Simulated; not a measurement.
# Zr2Rh6, r2SCAN: a self-consistent calculation at fixed positions

Program: an electronic-structure code (development build), plane waves with its own PAW datasets. The cell is disordered. It was generated, and needn't be a real material.

## Input

Lengths are in Å, energies in eV and positions fractional. Keys for the starting density, mixing and convergence are left out.

```yaml
crystal:
  lattice:
    - [4.849875, 0.479973, -0.458535]
    - [-0.574232, 5.416646, 0.134949]
    - [-0.692203, -0.5122, 4.74132]
  atoms:
    - { symbol: Zr, position: [0.819725, 0.689699, 0.31826] }
    - { symbol: Zr, position: [0.045944, 0.233252, 0.240999] }
    - { symbol: Rh, position: [0.779535, 0.022853, 0.740853] }
    - { symbol: Rh, position: [0.236268, 0.206004, 0.786637] }
    - { symbol: Rh, position: [0.570346, 0.409769, 0.592119] }
    - { symbol: Rh, position: [0.166561, 0.783706, 0.007412] }
    - { symbol: Rh, position: [0.338098, 0.801083, 0.57946] }
    - { symbol: Rh, position: [0.54028, 0.08315, 0.221495] }
kpoints:
  mp_grid: { grid: [4, 4, 4], shift: [0.5, 0.0, 0.0] }
magnetization:
  spin_polarized: false
scf:
  occupations: { method: fermi_dirac }
  lower_state_search: "off"
hamiltonian:
  pseudopotentials: { kind: paw }
  xc: r2scan
basis:
  ecutwfc: 500
```

## Result

- Free energy: -46879.3755 eV per cell, -5859.9219 eV per atom (its zero depends on the PAW datasets)
- Energy extrapolated to zero smearing: -46879.2459 eV per cell
- Valence electrons: 126
- k-points at the start of the run: 32
- Spin: not polarised

Electrons near each atom are the smooth valence density's integral over a sphere (radii in Å: Zr 1.40, Rh 1.40). The spheres may overlap, only waves up to 11 Å⁻¹ are summed, and the values aren't ionic charges.

| Atom | Electrons |
|---|---|
| Zr 1 | 10.36 |
| Zr 2 | 10.45 |
| Rh 3 | 16.90 |
| Rh 4 | 16.87 |
| Rh 5 | 16.73 |
| Rh 6 | 16.67 |
| Rh 7 | 16.78 |
| Rh 8 | 16.97 |

Long-wave Fourier components of the smooth valence density, as its integral over the cell times exp(-iG·r), in electrons:

| h k l | d, Å | Re | Im |
|---|---|---|---|
| 0 1 0 | 5.435 | 24.0 | -3.75 |
| 1 0 0 | 4.744 | -10.6 | -9.30 |
| 0 0 1 | 4.660 | -8.25 | 10.8 |
| 1 0 -1 | 3.829 | 10.2 | -7.72 |
| 0 1 -1 | 3.668 | 6.27 | -2.22 |
| 1 -1 0 | 3.622 | -6.03 | -7.71 |
| 1 1 0 | 3.528 | 7.05 | 5.17 |
| 0 1 1 | 3.421 | 15.2 | 2.90 |
| 1 1 -1 | 3.186 | -5.26 | -7.90 |
| 1 -1 -1 | 3.077 | 1.97 | -14.9 |
| 1 0 1 | 2.978 | 22.9 | -12.9 |
| 0 2 0 | 2.717 | -15.6 | -2.28 |
| 1 -1 1 | 2.683 | -10.1 | 11.1 |
| 1 1 1 | 2.547 | -6.04 | 21.1 |

This state isn't known to be the ground state.
